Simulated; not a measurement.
# CsHgF3, HSE06 with spin-orbit coupling: a self-consistent calculation at fixed positions

Program: an electronic-structure code (development build), plane waves with its own PAW datasets. The cell matches entry 1527533 of the Crystallography Open Database, at 1.039 times its volume per atom.

## Input

Lengths are in Å, energies in eV and positions fractional. Keys for the starting density, mixing and convergence are left out.

```yaml
crystal:
  lattice:
    - [4.628848, 0.0, 0.0]
    - [0.0, 4.628848, 0.0]
    - [0.0, 0.0, 4.628848]
  atoms:
    - { symbol: Cs, position: [0.0, 0.0, 0.0] }
    - { symbol: Hg, position: [0.5, 0.5, 0.5] }
    - { symbol: F, position: [0.0, 0.5, 0.5] }
    - { symbol: F, position: [0.5, 0.0, 0.5] }
    - { symbol: F, position: [0.5, 0.5, 0.0] }
kpoints:
  mp_grid: { grid: [2, 2, 2], shift: [0, 0, 0] }
magnetization:
  noncollinear: true
  spin_orbit: true
scf:
  occupations: { method: fermi_dirac }
hamiltonian:
  pseudopotentials: { kind: paw_fr }
  xc: hse06
basis:
  ecutwfc: 420
```

## Result

The hybrid ran on the mesh above. Its free energy and density were then corrected to a 4×4×4 mesh, by adding the change that a PBE run showed between the two meshes.

- Free energy: -21931.9908 eV per cell, -4386.3982 eV per atom (its zero depends on the PAW datasets)
- Valence electrons: 50
- k-points at the start of the run: 4
- Spin: spinor wavefunctions, with every site's spin moment under 0.01 μB

Electrons near each atom are the smooth valence density's integral over a sphere (radii in Å: Cs 1.40, Hg 1.40, F 0.96). The spheres may overlap, only waves up to 11 Å⁻¹ are summed, and the values aren't ionic charges.

| Atom | Electrons |
|---|---|
| Cs 1 | 6.69 |
| Hg 2 | 18.30 |
| F 3 | 6.70 |
| F 4 | 6.70 |
| F 5 | 6.70 |

Long-wave Fourier components of the smooth valence density, as its integral over the cell times exp(-iG·r), in electrons:

| h k l | d, Å | Re | Im |
|---|---|---|---|
| 0 0 1 | 4.629 | -17.0 | 0.00 |
| 0 1 0 | 4.629 | -17.0 | 0.00 |
| 1 0 0 | 4.629 | -17.0 | 0.00 |
| 0 1 1 | 3.273 | 11.0 | 0.00 |
| 0 1 -1 | 3.273 | 11.0 | 0.00 |
| 1 0 1 | 3.273 | 11.0 | 0.00 |
| 1 0 -1 | 3.273 | 11.0 | 0.00 |
| 1 1 0 | 3.273 | 11.0 | 0.00 |
| 1 -1 0 | 3.273 | 11.0 | 0.00 |
| 1 1 1 | 2.672 | 6.49 | 0.00 |
| 1 1 -1 | 2.672 | 6.49 | 0.00 |
| 1 -1 1 | 2.672 | 6.49 | 0.00 |
| 1 -1 -1 | 2.672 | 6.49 | 0.00 |
| 0 0 2 | 2.314 | 24.9 | 0.00 |

This state isn't known to be the ground state.
